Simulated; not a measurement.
# Cs2OsCl6, a composed functional: a self-consistent calculation at fixed positions

Program: an electronic-structure code (development build), plane waves with its own PAW datasets. The cell is a known structure type with other elements put in, at an estimated volume. It was generated, and needn't be a real material.

## Input

Lengths are in Å, energies in eV and positions fractional. Keys for the starting density, mixing and convergence are left out.

```yaml
crystal:
  lattice:
    - [0.0, 5.178297, 5.178297]
    - [5.178297, 0.0, 5.178297]
    - [5.178297, 5.178297, 0.0]
  atoms:
    - { symbol: Cs, position: [0.25, 0.25, 0.25] }
    - { symbol: Cs, position: [0.75, 0.75, 0.75] }
    - { symbol: Os, position: [0.0, 0.0, 0.0] }
    - { symbol: Cl, position: [0.7669, 0.2331, 0.2331] }
    - { symbol: Cl, position: [0.2331, 0.7669, 0.2331] }
    - { symbol: Cl, position: [0.2331, 0.7669, 0.7669] }
    - { symbol: Cl, position: [0.7669, 0.2331, 0.7669] }
    - { symbol: Cl, position: [0.2331, 0.2331, 0.7669] }
    - { symbol: Cl, position: [0.7669, 0.7669, 0.2331] }
kpoints:
  mp_grid: { grid: [3, 3, 3], shift: [0.0, 0.0, 0.0] }
magnetization:
  spin_polarized: false
scf:
  occupations: { method: fermi_dirac }
  lower_state_search: "off"
hamiltonian:
  pseudopotentials: { kind: paw }
  xc: { exchange: rpbe, correlation: lda }
basis:
  ecutwfc: 420
```

## Result

- Free energy: -29593.6526 eV per cell, -3288.1836 eV per atom (its zero depends on the PAW datasets)
- Energy extrapolated to zero smearing: -29593.4787 eV per cell
- Valence electrons: 76
- k-points at the start of the run: 4
- Spin: not polarised

Electrons near each atom are the smooth valence density's integral over a sphere (radii in Å: Cs 1.40, Os 1.40, Cl 1.28). The spheres may overlap, only waves up to 11 Å⁻¹ are summed, and the values aren't ionic charges.

| Atom | Electrons |
|---|---|
| Cs 1 | 6.72 |
| Cs 2 | 6.72 |
| Os 3 | 14.59 |
| Cl 4 | 6.25 |
| Cl 5 | 6.25 |
| Cl 6 | 6.25 |
| Cl 7 | 6.25 |
| Cl 8 | 6.25 |
| Cl 9 | 6.25 |

Long-wave Fourier components of the smooth valence density, as its integral over the cell times exp(-iG·r), in electrons:

| h k l | d, Å | Re | Im |
|---|---|---|---|
| 0 0 1 | 5.979 | 17.3 | 0.00 |
| 0 1 0 | 5.979 | 17.3 | 0.00 |
| 1 0 0 | 5.979 | 17.3 | 0.00 |
| 1 1 1 | 5.979 | 17.3 | 0.00 |
| 0 1 1 | 5.178 | 12.4 | 0.00 |
| 1 0 1 | 5.178 | 12.4 | 0.00 |
| 1 1 0 | 5.178 | 12.4 | 0.00 |
| 0 1 -1 | 3.662 | 10.4 | 0.00 |
| 1 0 -1 | 3.662 | 10.4 | 0.00 |
| 1 1 2 | 3.662 | 10.4 | 0.00 |
| 1 2 1 | 3.662 | 10.4 | 0.00 |
| 1 -1 0 | 3.662 | 10.4 | 0.00 |
| 2 1 1 | 3.662 | 10.4 | 0.00 |
| 0 1 2 | 3.123 | 8.54 | 0.00 |

This state isn't known to be the ground state.
